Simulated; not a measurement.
# Ga2CdS4, r2SCAN: a self-consistent calculation at fixed positions

Program: an electronic-structure code (development build), plane waves with its own PAW datasets. The cell is disordered. It was generated, and needn't be a real material.

## Input

Lengths are in Å, energies in eV and positions fractional. Keys for the starting density, mixing and convergence are left out.

```yaml
crystal:
  lattice:
    - [5.91237, -0.35208, -0.394571]
    - [-0.65133, 5.458719, 0.108783]
    - [-0.172516, 0.774739, 5.166332]
  atoms:
    - { symbol: Ga, position: [0.325542, 0.929006, 0.404518] }
    - { symbol: Ga, position: [0.851778, 0.246016, 0.341778] }
    - { symbol: Cd, position: [0.777458, 0.699859, 0.579077] }
    - { symbol: S, position: [0.553454, 0.566588, 0.074233] }
    - { symbol: S, position: [0.649452, 0.111655, 0.853921] }
    - { symbol: S, position: [0.305291, 0.398509, 0.556209] }
    - { symbol: S, position: [0.116807, 0.631044, 0.024144] }
kpoints:
  mp_grid: { grid: [3, 4, 4], shift: [0.0, 0.0, 0.5] }
magnetization:
  spin_polarized: false
scf:
  occupations: { method: fermi_dirac }
  lower_state_search: "off"
hamiltonian:
  pseudopotentials: { kind: paw }
  xc: r2scan
basis:
  ecutwfc: 500
```

## Result

- Free energy: -19468.7183 eV per cell, -2781.2455 eV per atom (its zero depends on the PAW datasets)
- Energy extrapolated to zero smearing: -19468.6272 eV per cell
- Valence electrons: 70
- k-points at the start of the run: 24
- Spin: not polarised

Electrons near each atom are the smooth valence density's integral over a sphere (radii in Å: Ga 1.40, Cd 1.40, S 1.32). The spheres may overlap, only waves up to 11 Å⁻¹ are summed, and the values aren't ionic charges.

| Atom | Electrons |
|---|---|
| Ga 1 | 11.53 |
| Ga 2 | 11.60 |
| Cd 3 | 18.51 |
| S 4 | 4.96 |
| S 5 | 4.97 |
| S 6 | 4.98 |
| S 7 | 5.00 |

Long-wave Fourier components of the smooth valence density, as the integral over the cell of the density times exp(-iG·r), in electrons:

| h k l | d, Å | Re | Im |
|---|---|---|---|
| 1 0 0 | 5.822 | -0.78 | 14.1 |
| 0 1 0 | 5.345 | -2.42 | 9.50 |
| 0 0 1 | 5.134 | -23.2 | -4.96 |
| 1 -1 0 | 4.303 | -3.02 | -4.28 |
| 0 1 1 | 4.027 | -13.8 | -11.0 |
| 1 0 -1 | 4.012 | 4.26 | -4.56 |
| 1 0 1 | 3.708 | -8.48 | -8.77 |
| 1 1 0 | 3.652 | -5.42 | -9.96 |
| 1 -1 -1 | 3.643 | -9.75 | -8.19 |
| 0 1 -1 | 3.446 | 4.91 | -1.85 |
| 1 1 1 | 3.058 | -1.49 | -1.23 |
| 1 -1 1 | 3.035 | -0.90 | 19.6 |
| 2 0 0 | 2.911 | -20.5 | 15.4 |
| 1 1 -1 | 2.900 | 21.3 | 24.9 |

This state isn't known to be the ground state.
